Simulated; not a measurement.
# ErSi2Ru2, PBE: a self-consistent calculation at fixed positions

Program: an electronic-structure code (development build), plane waves with its own PAW datasets. The cell is a known structure type with other elements put in, then strained and with its atoms displaced. It was generated, and needn't be a real material.

## Input

Lengths are in Å, energies in eV and positions fractional. Keys for the starting density, mixing and convergence are left out.

```yaml
crystal:
  lattice:
    - [-0.047261, 4.108782, -0.050433]
    - [4.490341, -0.047261, -0.134775]
    - [2.379154, 2.08974, -4.823807]
  atoms:
    - { symbol: Er, position: [0.962117, 0.998516, 0.021856] }
    - { symbol: Si, position: [0.403154, 0.387185, 0.211576] }
    - { symbol: Si, position: [0.653557, 0.627174, 0.710504] }
    - { symbol: Ru, position: [0.69961, 0.233603, 0.511664] }
    - { symbol: Ru, position: [0.230583, 0.741889, 0.511068] }
kpoints:
  mp_grid: { grid: [5, 5, 4], shift: [0.0, 0.5, 0.0] }
magnetization:
  spin_polarized: false
scf:
  occupations: { method: fermi_dirac }
  lower_state_search: "off"
hamiltonian:
  pseudopotentials: { kind: paw }
  xc: pbe
basis:
  ecutwfc: 420
```

## Result

- Free energy: -25117.9597 eV per cell, -5023.5919 eV per atom (its zero depends on the PAW datasets)
- Energy extrapolated to zero smearing: -25117.6440 eV per cell
- Valence electrons: 62
- k-points at the start of the run: 51
- Spin: not polarised

Electrons near each atom are the smooth valence density's integral over a sphere (radii in Å: Er 1.40, Si 1.40, Ru 1.40). The spheres may overlap, only waves up to 11 Å⁻¹ are summed, and the values aren't ionic charges.

| Atom | Electrons |
|---|---|
| Er 1 | 19.97 |
| Si 2 | 3.59 |
| Si 3 | 4.19 |
| Ru 4 | 15.27 |
| Ru 5 | 15.40 |

Long-wave Fourier components of the smooth valence density, as its integral over the cell times exp(-iG·r), in electrons:

| h k l | d, Å | Re | Im |
|---|---|---|---|
| 0 0 1 | 4.723 | -7.94 | -0.62 |
| 0 1 1 | 4.153 | 13.7 | -2.79 |
| 0 1 0 | 3.953 | 14.7 | 0.34 |
| 1 0 1 | 3.802 | 16.1 | 1.83 |
| 1 0 0 | 3.732 | 11.4 | 3.84 |
| 1 -1 0 | 3.064 | -2.87 | 0.18 |
| 1 1 1 | 2.994 | -2.11 | -2.69 |
| 0 1 2 | 2.657 | 14.3 | -3.09 |
| 1 1 2 | 2.602 | 29.4 | 2.24 |
| 1 -1 -1 | 2.599 | 28.4 | 8.24 |
| 1 -1 1 | 2.542 | 29.0 | 2.41 |
| 1 0 2 | 2.531 | 12.1 | -0.40 |
| 0 1 -1 | 2.503 | 12.9 | 1.60 |
| 1 0 -1 | 2.468 | 13.8 | 4.76 |

This state isn't known to be the ground state.
